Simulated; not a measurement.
# NbO8P2CsFe, PBE: a self-consistent calculation at fixed positions

Program: an electronic-structure code (development build), plane waves with its own PAW datasets. The cell is a crystal's, with a point defect. It was generated, and needn't be a real material.

## Input

Lengths are in Å, energies in eV and positions fractional. Keys for the starting density, mixing and convergence are left out.

```yaml
crystal:
  lattice:
    - [4.613307, 2.732603, 0.062076]
    - [4.556138, -2.637677, 0.09735]
    - [0.360636, 0.064939, -8.70618]
  atoms:
    - { symbol: Nb, position: [0.998653, 0.004474, 0.498297] }
    - { symbol: O, position: [0.78838, 0.791914, 0.579809] }
    - { symbol: O, position: [0.213128, 0.21347, 0.42097] }
    - { symbol: O, position: [0.684444, 0.680564, 0.849285] }
    - { symbol: O, position: [0.323039, 0.32421, 0.152732] }
    - { symbol: O, position: [0.314998, 0.786091, 0.645229] }
    - { symbol: O, position: [0.209319, 0.691088, 0.35361] }
    - { symbol: O, position: [0.688845, 0.207369, 0.344935] }
    - { symbol: O, position: [0.780705, 0.313381, 0.647326] }
    - { symbol: P, position: [0.641924, 0.643783, 0.694467] }
    - { symbol: P, position: [0.356283, 0.363595, 0.310259] }
    - { symbol: Cs, position: [0.001079, 0.998412, 0.999817] }
    - { symbol: Fe, position: [0.387435, 0.284007, 0.683187] }
kpoints:
  mp_grid: { grid: [4, 4, 2], shift: [0.5, 0.0, 0.5] }
magnetization:
  spin_polarized: false
scf:
  occupations: { method: fermi_dirac }
  lower_state_search: "off"
hamiltonian:
  pseudopotentials: { kind: paw }
  xc: pbe
basis:
  ecutwfc: 420
```

## Result

- Free energy: -20756.3195 eV per cell, -1596.6400 eV per atom (its zero depends on the PAW datasets)
- Energy extrapolated to zero smearing: -20756.0804 eV per cell
- Valence electrons: 96
- k-points at the start of the run: 16
- Spin: not polarised

Electrons near each atom are the smooth valence density's integral over a sphere (radii in Å: Nb 1.40, O 0.95, P 1.39, Cs 1.40, Fe 1.40). The spheres may overlap, only waves up to 11 Å⁻¹ are summed, and the values aren't ionic charges.

| Atom | Electrons |
|---|---|
| Nb 1 | 11.93 |
| O 2 | 5.80 |
| O 3 | 5.82 |
| O 4 | 5.98 |
| O 5 | 5.97 |
| O 6 | 5.88 |
| O 7 | 5.95 |
| O 8 | 5.88 |
| O 9 | 5.94 |
| P 10 | 9.50 |
| P 11 | 9.62 |
| Cs 12 | 6.68 |
| Fe 13 | 15.06 |

Long-wave Fourier components of the smooth valence density, as its integral over the cell times exp(-iG·r), in electrons:

| h k l | d, Å | Re | Im |
|---|---|---|---|
| 0 0 1 | 8.710 | -30.5 | 13.5 |
| 1 0 0 | 4.675 | -3.09 | -8.64 |
| 0 1 0 | 4.592 | 4.62 | -13.3 |
| 1 1 0 | 4.583 | 7.95 | 12.6 |
| 0 0 2 | 4.355 | -2.79 | -9.74 |
| 1 0 1 | 4.162 | -11.3 | -5.60 |
| 1 1 1 | 4.096 | 1.45 | -10.7 |
| 1 0 -1 | 4.078 | 6.42 | 13.0 |
| 0 1 -1 | 4.062 | -0.62 | 7.93 |
| 0 1 1 | 4.062 | -10.5 | 2.66 |
| 1 1 -1 | 4.017 | -14.7 | 1.38 |
| 1 0 2 | 3.226 | 17.4 | 12.0 |
| 1 1 2 | 3.195 | 13.6 | -3.69 |
| 0 1 -2 | 3.160 | 23.4 | 5.83 |

This state isn't known to be the ground state.
